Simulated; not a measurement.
# Si3ScSb4, r2SCAN: a self-consistent calculation at fixed positions

Program: an electronic-structure code (development build), plane waves with its own PAW datasets. The cell is a crystal's, with a point defect. It was generated, and needn't be a real material.

## Input

Lengths are in Å, energies in eV and positions fractional. Keys for the starting density, mixing and convergence are left out.

```yaml
crystal:
  lattice:
    - [-3.010335, 6.007504, 2.997745]
    - [2.996717, -3.045297, 6.064963]
    - [3.031691, 3.027598, -0.026337]
  atoms:
    - { symbol: Si, position: [0.13324, 0.184536, 0.440284] }
    - { symbol: Si, position: [0.121042, 0.689514, 0.935118] }
    - { symbol: Si, position: [0.624965, 0.942067, 0.193916] }
    - { symbol: Sc, position: [0.626072, 0.441966, 0.679398] }
    - { symbol: Sb, position: [0.009387, 0.994517, 0.016127] }
    - { symbol: Sb, position: [0.001299, 0.500057, 0.486894] }
    - { symbol: Sb, position: [0.50029, 0.740133, 0.747758] }
    - { symbol: Sb, position: [0.497661, 0.243432, 0.255988] }
kpoints:
  mp_grid: { grid: [3, 3, 5], shift: [0.0, 0.5, 0.0] }
magnetization:
  spin_polarized: false
scf:
  occupations: { method: cold, width: 0.0877 }
  lower_state_search: "off"
hamiltonian:
  pseudopotentials: { kind: paw }
  xc: r2scan
basis:
  ecutwfc: 500
```

## Result

- Free energy: -30051.4727 eV per cell, -3756.4341 eV per atom (its zero depends on the PAW datasets)
- Energy extrapolated to zero smearing: -30051.4732 eV per cell
- Valence electrons: 83
- k-points at the start of the run: 23
- Spin: not polarised

Electrons near each atom are the smooth valence density's integral over a sphere (radii in Å: Si 1.40, Sc 1.40, Sb 1.40). The spheres may overlap, only waves up to 11 Å⁻¹ are summed, and the values aren't ionic charges.

| Atom | Electrons |
|---|---|
| Si 1 | 3.26 |
| Si 2 | 3.29 |
| Si 3 | 3.19 |
| Sc 4 | 9.86 |
| Sb 5 | 13.23 |
| Sb 6 | 13.29 |
| Sb 7 | 13.31 |
| Sb 8 | 13.43 |

Long-wave Fourier components of the smooth valence density, as its integral over the cell times exp(-iG·r), in electrons:

| h k l | d, Å | Re | Im |
|---|---|---|---|
| 0 1 0 | 7.308 | -6.39 | -1.89 |
| 1 0 0 | 6.948 | -4.77 | 3.55 |
| 1 -1 0 | 5.532 | 3.02 | -7.22 |
| 1 1 0 | 4.652 | 5.46 | -2.65 |
| 0 0 1 | 4.104 | -3.39 | 3.34 |
| 1 0 1 | 4.085 | -1.55 | -8.00 |
| 1 -1 1 | 3.661 | 3.35 | 4.41 |
| 0 2 0 | 3.654 | 4.41 | 2.19 |
| 0 1 1 | 3.642 | 3.99 | -4.65 |
| 0 1 -1 | 3.518 | 40.5 | 13.4 |
| 1 -2 0 | 3.491 | 39.4 | 8.27 |
| 1 1 1 | 3.477 | 39.7 | 11.9 |
| 2 0 0 | 3.474 | 39.6 | -12.6 |
| 2 -1 0 | 3.370 | 1.30 | 3.68 |

This state isn't known to be the ground state.
